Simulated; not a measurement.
# BiAgRb2Br6, revPBE: a self-consistent calculation at fixed positions

Program: an electronic-structure code (development build), plane waves with its own PAW datasets. The cell is a known structure type with other elements put in, then strained and with its atoms displaced. It was generated, and needn't be a real material.

## Input

Lengths are in Å, energies in eV and positions fractional. Keys for the starting density, mixing and convergence are left out.

```yaml
crystal:
  lattice:
    - [0.000683, 5.54301, 5.24726]
    - [5.422166, -0.044455, 5.292398]
    - [5.472474, 5.638457, -0.094764]
  atoms:
    - { symbol: Bi, position: [0.983338, 0.028245, 7.7e-05] }
    - { symbol: Ag, position: [0.500922, 0.526708, 0.475925] }
    - { symbol: Rb, position: [0.235046, 0.236901, 0.259206] }
    - { symbol: Rb, position: [0.71663, 0.76858, 0.7498] }
    - { symbol: Br, position: [0.270805, 0.724058, 0.26786] }
    - { symbol: Br, position: [0.293021, 0.726876, 0.760424] }
    - { symbol: Br, position: [0.75787, 0.254591, 0.73659] }
    - { symbol: Br, position: [0.756393, 0.257877, 0.273976] }
    - { symbol: Br, position: [0.267429, 0.242306, 0.740208] }
    - { symbol: Br, position: [0.768426, 0.718705, 0.261517] }
kpoints:
  mp_grid: { grid: [3, 3, 3], shift: [0.5, 0.0, 0.0] }
magnetization:
  spin_polarized: false
scf:
  occupations: { method: fermi_dirac, width: 0.064 }
  lower_state_search: "off"
hamiltonian:
  pseudopotentials: { kind: paw }
  xc: revpbe
basis:
  ecutwfc: 420
```

## Result

- Free energy: -43283.8687 eV per cell, -4328.3869 eV per atom (its zero depends on the PAW datasets)
- Energy extrapolated to zero smearing: -43283.8687 eV per cell
- Valence electrons: 94
- k-points at the start of the run: 14
- Spin: not polarised

Electrons near each atom are the smooth valence density's integral over a sphere (radii in Å: Bi 1.40, Ag 1.40, Rb 1.40, Br 1.40). The spheres may overlap, only waves up to 11 Å⁻¹ are summed, and the values aren't ionic charges.

| Atom | Electrons |
|---|---|
| Bi 1 | 12.67 |
| Ag 2 | 18.19 |
| Rb 3 | 7.44 |
| Rb 4 | 7.45 |
| Br 5 | 6.17 |
| Br 6 | 6.12 |
| Br 7 | 6.11 |
| Br 8 | 6.17 |
| Br 9 | 6.16 |
| Br 10 | 6.20 |

Long-wave Fourier components of the smooth valence density, as its integral over the cell times exp(-iG·r), in electrons:

| h k l | d, Å | Re | Im |
|---|---|---|---|
| 0 0 1 | 6.391 | -7.24 | -2.52 |
| 0 1 0 | 6.313 | -6.23 | 0.55 |
| 1 0 0 | 6.246 | -7.24 | 1.41 |
| 1 1 1 | 6.244 | -5.61 | -0.46 |
| 1 0 1 | 5.611 | 25.5 | -1.09 |
| 0 1 1 | 5.447 | 25.6 | 0.76 |
| 1 1 0 | 5.316 | 25.3 | -6.98 |
| 1 1 2 | 3.926 | 27.3 | 5.17 |
| 0 1 -1 | 3.909 | 26.1 | -6.69 |
| 1 -1 0 | 3.891 | 26.3 | 8.00 |
| 1 0 -1 | 3.822 | 26.3 | 1.33 |
| 2 1 1 | 3.811 | 25.8 | 1.63 |
| 1 2 1 | 3.787 | 26.1 | -3.63 |
| 1 0 2 | 3.393 | -2.30 | -3.17 |

This state isn't known to be the ground state.
